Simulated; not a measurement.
# Na6As2, PBE with spin-orbit coupling: a self-consistent calculation at fixed positions

Program: an electronic-structure code (development build), plane waves with its own PAW datasets. The cell is a known structure type with other elements put in, at an estimated volume. It was generated, and needn't be a real material.

## Input

Lengths are in Å, energies in eV and positions fractional. Keys for the starting density, mixing and convergence are left out.

```yaml
crystal:
  lattice:
    - [2.506454, 4.341301, 0.0]
    - [-2.506454, 4.341301, 0.0]
    - [0.0, 0.0, 8.89692]
  atoms:
    - { symbol: Na, position: [0.0, 0.0, 0.25] }
    - { symbol: Na, position: [0.0, 0.0, 0.75] }
    - { symbol: Na, position: [0.3333, 0.3334, 0.58062] }
    - { symbol: Na, position: [0.6666, 0.6667, 0.08062] }
    - { symbol: Na, position: [0.3333, 0.3334, 0.91938] }
    - { symbol: Na, position: [0.6667, 0.6667, 0.41938] }
    - { symbol: As, position: [0.3333, 0.3334, 0.25] }
    - { symbol: As, position: [0.6666, 0.6667, 0.75] }
kpoints:
  mp_grid: { grid: [4, 4, 2], shift: [0.0, 0.0, 0.0] }
magnetization:
  noncollinear: true
  spin_orbit: true
scf:
  occupations: { method: methfessel_paxton, width: 0.1425 }
hamiltonian:
  pseudopotentials: { kind: paw_fr }
  xc: pbe
basis:
  ecutwfc: 420
```

## Result

- Free energy: -18634.4686 eV per cell, -2329.3086 eV per atom (its zero depends on the PAW datasets)
- Energy extrapolated to zero smearing: -18634.4695 eV per cell
- Valence electrons: 84
- k-points at the start of the run: 20
- Spin: spinor wavefunctions, with every site's spin moment under 0.01 μB

Electrons near each atom are the smooth valence density's integral over a sphere (radii in Å: Na 1.40, As 1.40). The spheres may overlap, only waves up to 11 Å⁻¹ are summed, and the values aren't ionic charges.

| Atom | Electrons |
|---|---|
| Na 1 | 8.34 |
| Na 2 | 8.34 |
| Na 3 | 8.30 |
| Na 4 | 8.30 |
| Na 5 | 8.30 |
| Na 6 | 8.30 |
| As 7 | 14.00 |
| As 8 | 14.00 |

Long-wave Fourier components of the smooth valence density, as its integral over the cell times exp(-iG·r), in electrons:

| h k l | d, Å | Re | Im |
|---|---|---|---|
| 0 0 2 | 4.449 | -24.3 | 0.00 |
| 0 1 0 | 4.341 | -12.5 | 0.01 |
| 1 0 0 | 4.341 | -12.5 | -0.01 |
| 1 1 0 | 4.341 | -12.5 | 0.00 |
| 0 1 1 | 3.902 | -8.21 | 0.00 |
| 0 1 -1 | 3.902 | 8.21 | 0.00 |
| 1 0 1 | 3.902 | -8.21 | -0.01 |
| 1 0 -1 | 3.902 | 8.20 | 0.00 |
| 1 1 1 | 3.902 | 8.21 | 0.00 |
| 1 1 -1 | 3.902 | -8.21 | 0.00 |
| 0 1 2 | 3.107 | -10.4 | 0.00 |
| 0 1 -2 | 3.107 | -10.4 | 0.00 |
| 1 0 2 | 3.107 | -10.4 | 0.01 |
| 1 0 -2 | 3.107 | -10.4 | 0.00 |

This state isn't known to be the ground state.
